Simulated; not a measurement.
# RuNaO2, a composed functional: a self-consistent calculation at fixed positions

Program: an electronic-structure code (development build), plane waves with its own PAW datasets. The cell matches entry 4343904 of the Crystallography Open Database, at 1.025 times its volume per atom.

## Input

Lengths are in Å, energies in eV and positions fractional. Keys for the starting density, mixing and convergence are left out.

```yaml
crystal:
  lattice:
    - [1.521491, 2.635298, 0.0]
    - [-1.521491, 2.635298, 0.0]
    - [0.0, -1.756862, 5.542402]
  atoms:
    - { symbol: Ru, position: [0.5, 0.5, 0.5], spin: 2.0 }
    - { symbol: Na, position: [0.0, 0.0, 0.0] }
    - { symbol: O, position: [0.235, 0.235, 0.705] }
    - { symbol: O, position: [0.765, 0.765, 0.295] }
kpoints:
  mp_grid: { grid: [7, 7, 3], shift: [0, 0, 0] }
magnetization:
  spin_polarized: true
scf:
  occupations: { method: fermi_dirac }
hamiltonian:
  pseudopotentials: { kind: paw }
  xc:
    exchange: hjs_pbesol
    correlation: pbesol
    exx: { coeff: 0.335, omega: 0.229 }
basis:
  ecutwfc: 420
```

## Result

- Free energy: -8448.4677 eV per cell, -2112.1169 eV per atom (its zero depends on the PAW datasets)
- Energy extrapolated to zero smearing: -8448.4677 eV per cell
- Valence electrons: 37
- k-points at the start of the run: 44
- Spin: collinear
- Total spin moment of the cell: about 1.0 μB

Electrons near each atom are the smooth valence density's integral over a sphere (radii in Å: Ru 1.40, Na 1.40, O 0.95). The spheres may overlap, only waves up to 11 Å⁻¹ are summed, and the values aren't ionic charges. The spin moments are the program's own, from other spheres that don't overlap.

| Atom | Electrons | Spin moment, μB |
|---|---|---|
| Ru 1 | 15.31 | 0.71 |
| Na 2 | 8.45 | 0.00 |
| O 3 | 5.73 | 0.04 |
| O 4 | 5.73 | 0.04 |

Long-wave Fourier components of the smooth valence density, as its integral over the cell times exp(-iG·r), in electrons:

| h k l | d, Å | Re | Im |
|---|---|---|---|
| 0 0 1 | 5.542 | -8.60 | 0.00 |
| 0 0 2 | 2.771 | 8.08 | 0.00 |
| 1 1 -1 | 2.603 | -1.22 | 0.00 |
| 0 1 0 | 2.603 | -1.22 | 0.00 |
| 1 0 0 | 2.603 | -1.22 | 0.00 |
| 0 1 -1 | 2.512 | 6.41 | 0.00 |
| 1 1 0 | 2.512 | 6.41 | 0.00 |
| 1 0 -1 | 2.512 | 6.41 | 0.00 |
| 0 1 1 | 2.226 | 19.0 | 0.00 |
| 1 0 1 | 2.226 | 19.0 | 0.00 |
| 1 1 -2 | 2.226 | 19.0 | 0.00 |
| 0 1 -2 | 2.065 | 2.06 | 0.00 |
| 1 1 1 | 2.065 | 2.06 | 0.00 |
| 1 0 -2 | 2.065 | 2.06 | 0.00 |

This state isn't known to be the ground state.
